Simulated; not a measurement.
# S2Na2Rb2, LDA: a self-consistent calculation at fixed positions

Program: an electronic-structure code (development build), plane waves with its own PAW datasets. The cell is a known structure type with other elements put in, then strained and with its atoms displaced. It was generated, and needn't be a real material.

## Input

Lengths are in Å, energies in eV and positions fractional. Keys for the starting density, mixing and convergence are left out.

```yaml
crystal:
  lattice:
    - [4.707765, -0.004017, -0.045823]
    - [-0.004017, 4.569689, -0.091059]
    - [-0.074671, -0.148385, 7.761468]
  atoms:
    - { symbol: S, position: [0.218718, 0.290094, 0.212428] }
    - { symbol: S, position: [0.758099, 0.776565, 0.792246] }
    - { symbol: Na, position: [0.767458, 0.237548, 0.007205] }
    - { symbol: Na, position: [0.240726, 0.713839, 0.007677] }
    - { symbol: Rb, position: [0.245596, 0.213251, 0.66045] }
    - { symbol: Rb, position: [0.775637, 0.763416, 0.348015] }
kpoints:
  mp_grid: { grid: [4, 4, 3], shift: [0.0, 0.5, 0.0] }
magnetization:
  spin_polarized: false
scf:
  occupations: { method: cold, width: 0.2744 }
  lower_state_search: "off"
hamiltonian:
  pseudopotentials: { kind: paw }
  xc: lda
basis:
  ecutwfc: 420
```

## Result

- Free energy: -11020.2571 eV per cell, -1836.7095 eV per atom (its zero depends on the PAW datasets)
- Energy extrapolated to zero smearing: -11020.2571 eV per cell
- Valence electrons: 48
- k-points at the start of the run: 24
- Spin: not polarised

Electrons near each atom are the smooth valence density's integral over a sphere (radii in Å: S 1.32, Na 1.40, Rb 1.40). The spheres may overlap, only waves up to 11 Å⁻¹ are summed, and the values aren't ionic charges.

| Atom | Electrons |
|---|---|
| S 1 | 5.25 |
| S 2 | 5.23 |
| Na 3 | 8.39 |
| Na 4 | 8.38 |
| Rb 5 | 7.46 |
| Rb 6 | 7.46 |

Long-wave Fourier components of the smooth valence density, as the integral over the cell of the density times exp(-iG·r), in electrons:

| h k l | d, Å | Re | Im |
|---|---|---|---|
| 0 0 1 | 7.756 | 11.0 | -0.59 |
| 1 0 0 | 4.707 | 3.61 | -0.03 |
| 0 1 0 | 4.567 | 0.42 | 0.04 |
| 1 0 -1 | 4.059 | -0.59 | 1.14 |
| 0 1 -1 | 4.005 | -3.64 | -2.73 |
| 1 0 1 | 3.990 | 2.38 | -1.33 |
| 0 0 2 | 3.878 | 3.47 | -0.94 |
| 0 1 1 | 3.870 | -0.46 | 1.96 |
| 1 -1 0 | 3.282 | 1.48 | 2.89 |
| 1 1 0 | 3.274 | -1.58 | 2.51 |
| 1 1 -1 | 3.062 | 15.0 | 2.49 |
| 1 -1 1 | 3.038 | -15.2 | 4.27 |
| 1 0 -2 | 3.022 | 10.6 | 0.20 |
| 0 1 -2 | 3.015 | 8.88 | 0.11 |

This state isn't known to be the ground state.
